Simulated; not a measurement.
# Cr5N3, a composed functional: a self-consistent calculation at fixed positions

Program: an electronic-structure code (development build), plane waves with its own PAW datasets. The cell is a crystal's, with a point defect. It was generated, and needn't be a real material.

## Input

Lengths are in Å, energies in eV and positions fractional. Keys for the starting density, mixing and convergence are left out.

```yaml
crystal:
  lattice:
    - [2.452271, 4.187525, -0.049297]
    - [-2.393651, 4.153686, -0.013377]
    - [-0.033429, -0.033676, 4.457906]
  atoms:
    - { symbol: Cr, position: [0.002912, 0.322545, 0.289086] }
    - { symbol: Cr, position: [0.655762, 0.008673, 0.25751] }
    - { symbol: Cr, position: [0.006367, 0.668386, 0.757257] }
    - { symbol: Cr, position: [0.67039, 0.316253, 0.744409] }
    - { symbol: Cr, position: [0.312864, 0.042855, 0.763543] }
    - { symbol: "N", position: [0.350639, 0.284274, 0.498563] }
    - { symbol: "N", position: [0.675408, 0.67459, 0.495586] }
    - { symbol: "N", position: [0.997508, 0.977757, 0.993625] }
kpoints:
  mp_grid: { grid: [4, 4, 4], shift: [0.0, 0.0, 0.0] }
magnetization:
  spin_polarized: false
scf:
  occupations: { method: cold, width: 0.1676 }
  lower_state_search: "off"
hamiltonian:
  pseudopotentials: { kind: paw }
  xc: { exchange: rpbe, correlation: lda }
basis:
  ecutwfc: 420
```

## Result

- Free energy: -18213.7541 eV per cell, -2276.7193 eV per atom (its zero depends on the PAW datasets)
- Energy extrapolated to zero smearing: -18213.7517 eV per cell
- Valence electrons: 85
- k-points at the start of the run: 36
- Spin: not polarised

Electrons near each atom are the smooth valence density's integral over a sphere (radii in Å: Cr 1.40, N 1.02). The spheres may overlap, only waves up to 11 Å⁻¹ are summed, and the values aren't ionic charges.

| Atom | Electrons |
|---|---|
| Cr 1 | 14.17 |
| Cr 2 | 14.37 |
| Cr 3 | 14.19 |
| Cr 4 | 14.03 |
| Cr 5 | 14.35 |
| N 6 | 5.39 |
| N 7 | 5.08 |
| N 8 | 5.12 |

Long-wave Fourier components of the smooth valence density, as its integral over the cell times exp(-iG·r), in electrons:

| h k l | d, Å | Re | Im |
|---|---|---|---|
| 0 0 1 | 4.457 | -6.40 | 11.8 |
| 1 0 0 | 4.215 | 6.29 | 8.52 |
| 1 1 0 | 4.170 | -12.7 | 2.14 |
| 0 1 0 | 4.165 | 8.30 | -13.9 |
| 1 0 -1 | 3.094 | -3.32 | 0.67 |
| 1 1 -1 | 3.068 | 9.73 | -6.39 |
| 0 1 1 | 3.051 | 1.19 | -1.14 |
| 0 1 -1 | 3.035 | 12.6 | 7.94 |
| 1 0 1 | 3.032 | 13.6 | -4.04 |
| 1 1 1 | 3.023 | 5.79 | 10.6 |
| 2 1 0 | 2.426 | -10.6 | 6.87 |
| 1 -1 0 | 2.423 | -10.2 | -8.89 |
| 1 2 0 | 2.397 | -13.9 | -3.58 |
| 0 0 2 | 2.229 | -28.3 | 6.03 |

This state isn't known to be the ground state.
